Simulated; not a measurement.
# O4I2Bi2Ba2, a composed functional: a self-consistent calculation at fixed positions

Program: an electronic-structure code (development build), plane waves with its own PAW datasets. The cell is strained, with displaced atoms. It was generated, and needn't be a real material.

## Input

Lengths are in Å, energies in eV and positions fractional. Keys for the starting density, mixing and convergence are left out.

```yaml
crystal:
  lattice:
    - [6.157034, -0.017989, 0.026202]
    - [3.099367, -7.215917, -0.008928]
    - [-0.025214, -0.01829, -5.952361]
  atoms:
    - { symbol: O, position: [0.25011, 0.020874, 0.009038] }
    - { symbol: O, position: [0.758762, 0.992717, 0.502753] }
    - { symbol: O, position: [0.75763, 0.993374, 0.000902] }
    - { symbol: O, position: [0.252809, 0.997932, 0.501293] }
    - { symbol: I, position: [0.753833, 0.507778, 0.747858] }
    - { symbol: I, position: [0.265565, 0.483732, 0.248673] }
    - { symbol: Bi, position: [0.068684, 0.855435, 0.764037] }
    - { symbol: Bi, position: [0.935885, 0.136565, 0.264976] }
    - { symbol: Ba, position: [0.388327, 0.205399, 0.767923] }
    - { symbol: Ba, position: [0.602887, 0.785914, 0.243588] }
kpoints:
  mp_grid: { grid: [2, 2, 2], shift: [0, 0, 0] }
magnetization:
  spin_polarized: false
scf:
  occupations: { method: fermi_dirac }
hamiltonian:
  pseudopotentials: { kind: paw }
  xc: { preset: r2scan0, exx: 0.241 }
basis:
  ecutwfc: 500
```

## Result

The hybrid ran on the mesh above. Its free energy and density were then corrected to a 3×3×3 mesh, by adding the change that an r2SCAN run showed between the two meshes.

- Free energy: -54083.5208 eV per cell, -5408.3521 eV per atom (its zero depends on the PAW datasets)
- Valence electrons: 108
- k-points at the start of the run: 8
- Spin: not polarised

Electrons near each atom are the smooth valence density's integral over a sphere (radii in Å: O 0.95, I 1.40, Bi 1.40, Ba 1.40). The spheres may overlap, only waves up to 11 Å⁻¹ are summed, and the values aren't ionic charges.

| Atom | Electrons |
|---|---|
| O 1 | 5.64 |
| O 2 | 5.61 |
| O 3 | 5.63 |
| O 4 | 5.62 |
| I 5 | 15.15 |
| I 6 | 15.15 |
| Bi 7 | 12.49 |
| Bi 8 | 12.53 |
| Ba 9 | 7.39 |
| Ba 10 | 7.35 |

Long-wave Fourier components of the smooth valence density, as the integral over the cell of the density times exp(-iG·r), in electrons:

| h k l | d, Å | Re | Im |
|---|---|---|---|
| 0 1 0 | 7.207 | 13.1 | -0.51 |
| 0 0 1 | 5.952 | 0.94 | -0.25 |
| 1 1 0 | 5.674 | 8.26 | -0.30 |
| 1 0 0 | 5.650 | 10.2 | -0.58 |
| 0 1 1 | 4.603 | -7.00 | -0.10 |
| 0 1 -1 | 4.575 | 7.34 | 0.61 |
| 1 0 -1 | 4.119 | 10.1 | -2.90 |
| 1 1 -1 | 4.118 | -10.9 | 2.61 |
| 1 1 1 | 4.096 | 8.13 | 0.08 |
| 1 0 1 | 4.077 | -11.4 | 0.34 |
| 1 2 0 | 3.799 | 8.91 | 0.59 |
| 1 -1 0 | 3.777 | 13.1 | -0.44 |
| 0 2 0 | 3.603 | 31.4 | 0.30 |
| 1 -1 -1 | 3.204 | -43.1 | 1.12 |

This state isn't known to be the ground state.
